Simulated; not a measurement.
# Hg2Nd, LDA: a self-consistent calculation at fixed positions

Program: an electronic-structure code (development build), plane waves with its own PAW datasets. The cell matches entry 1523874 of the Crystallography Open Database, at 0.981 times its volume per atom.

## Input

Lengths are in Å, energies in eV and positions fractional. Keys for the starting density, mixing and convergence are left out.

```yaml
crystal:
  lattice:
    - [4.87200871, 0.0, 0.0]
    - [-2.43600435, 4.21928472, 0.0]
    - [0.0, 0.0, 3.49703724]
  atoms:
    - { symbol: Hg, position: [0.3333, 0.6667, 0.46] }
    - { symbol: Hg, position: [0.6667, 0.3333, 0.54] }
    - { symbol: Nd, position: [0.0, 0.0, 0.0] }
kpoints:
  mp_grid: { grid: [4, 4, 5], shift: [0.0, 0.0, 0.5] }
magnetization:
  spin_polarized: false
scf:
  occupations: { method: fermi_dirac }
  lower_state_search: "off"
hamiltonian:
  pseudopotentials: { kind: paw }
  xc: lda
basis:
  ecutwfc: 420
```

## Result

- Free energy: -34189.0890 eV per cell, -11396.3630 eV per atom (its zero depends on the PAW datasets)
- Energy extrapolated to zero smearing: -34188.7703 eV per cell
- Valence electrons: 54
- k-points at the start of the run: 27
- Spin: not polarised

Electrons near each atom are the smooth valence density's integral over a sphere (radii in Å: Hg 1.40, Nd 1.40). The spheres may overlap, only waves up to 11 Å⁻¹ are summed, and the values aren't ionic charges.

| Atom | Electrons |
|---|---|
| Hg 1 | 18.72 |
| Hg 2 | 18.72 |
| Nd 3 | 11.54 |

Long-wave Fourier components of the smooth valence density, as the integral over the cell of the density times exp(-iG·r), in electrons:

| h k l | d, Å | Re | Im |
|---|---|---|---|
| 0 1 0 | 4.219 | -6.40 | 0.00 |
| 1 0 0 | 4.219 | -6.40 | 0.00 |
| 1 -1 0 | 4.219 | -6.42 | 0.00 |
| 0 0 1 | 3.497 | -19.4 | 0.00 |
| 0 1 1 | 2.692 | 21.4 | 0.00 |
| 0 1 -1 | 2.692 | 11.7 | 0.00 |
| 1 0 1 | 2.692 | 11.7 | 0.00 |
| 1 0 -1 | 2.692 | 21.4 | 0.00 |
| 1 -1 1 | 2.692 | 21.5 | 0.00 |
| 1 -1 -1 | 2.692 | 11.7 | 0.00 |
| 1 1 0 | 2.436 | 25.0 | 0.00 |
| 2 -1 0 | 2.436 | 25.0 | 0.00 |
| 1 -2 0 | 2.436 | 25.0 | 0.00 |
| 0 2 0 | 2.110 | -4.72 | 0.00 |

This state isn't known to be the ground state. Spin polarisation was switched off, and a magnetic state may lie much lower.
